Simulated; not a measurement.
# TaTe2O6, Hartree-Fock: a self-consistent calculation at fixed positions

Program: an electronic-structure code (development build), plane waves with its own PAW datasets. The cell is a known structure type with other elements put in, then strained and with its atoms displaced. It was generated, and needn't be a real material.

## Input

Lengths are in Å, energies in eV and positions fractional. Keys for the starting density, mixing and convergence are left out.

```yaml
crystal:
  lattice:
    - [5.479374, 0.016933, -0.038131]
    - [-2.725018, 4.762656, 0.032616]
    - [-0.034149, 0.014013, 4.965371]
  atoms:
    - { symbol: Ta, position: [0.016492, 0.019906, 0.041414] }
    - { symbol: Te, position: [0.341159, 0.6499, 0.491701] }
    - { symbol: Te, position: [0.687383, 0.348967, 0.489448] }
    - { symbol: O, position: [0.339186, 0.970607, 0.241338] }
    - { symbol: O, position: [0.998205, 0.331925, 0.309157] }
    - { symbol: O, position: [0.617243, 0.597721, 0.26401] }
    - { symbol: O, position: [0.993315, 0.642595, 0.752662] }
    - { symbol: O, position: [0.675686, 0.997239, 0.726024] }
    - { symbol: O, position: [0.330973, 0.330886, 0.729988] }
kpoints:
  mp_grid: { grid: [3, 3, 2], shift: [0, 0, 0] }
magnetization:
  spin_polarized: false
scf:
  occupations: { method: fermi_dirac }
hamiltonian:
  pseudopotentials: { kind: paw }
  xc: hf
basis:
  ecutwfc: 420
```

## Result

The hybrid ran on the mesh above. Its free energy and density were then corrected to a 4×4×4 mesh, by adding the change that a PBE run showed between the two meshes.

- Free energy: -26984.8378 eV per cell, -2998.3153 eV per atom (its zero depends on the PAW datasets)
- Valence electrons: 81
- k-points at the start of the run: 10
- Spin: not polarised

Electrons near each atom are the smooth valence density's integral over a sphere (radii in Å: Ta 1.40, Te 1.40, O 0.95). The spheres may overlap, only waves up to 11 Å⁻¹ are summed, and the values aren't ionic charges.

| Atom | Electrons |
|---|---|
| Ta 1 | 10.35 |
| Te 2 | 14.04 |
| Te 3 | 14.17 |
| O 4 | 5.80 |
| O 5 | 5.92 |
| O 6 | 5.90 |
| O 7 | 5.73 |
| O 8 | 5.76 |
| O 9 | 5.78 |

Long-wave Fourier components of the smooth valence density, as its integral over the cell times exp(-iG·r), in electrons:

| h k l | d, Å | Re | Im |
|---|---|---|---|
| 0 0 1 | 4.965 | -19.1 | -3.26 |
| 0 1 0 | 4.771 | -7.36 | -2.23 |
| 1 0 0 | 4.764 | -3.42 | -0.58 |
| 1 -1 0 | 4.739 | -2.93 | 1.68 |
| 1 -1 -1 | 3.454 | 16.5 | -2.48 |
| 1 0 -1 | 3.454 | 16.5 | -2.95 |
| 0 1 1 | 3.450 | 19.2 | 0.85 |
| 0 1 -1 | 3.430 | 19.7 | 1.49 |
| 1 0 1 | 3.422 | 14.1 | -1.49 |
| 1 -1 1 | 3.403 | 14.9 | -3.75 |
| 1 1 0 | 2.758 | 12.5 | -3.93 |
| 1 -2 0 | 2.743 | 7.78 | 2.72 |
| 2 -1 0 | 2.740 | 8.98 | -2.98 |
| 0 0 2 | 2.482 | -2.33 | 0.20 |

This state isn't known to be the ground state.
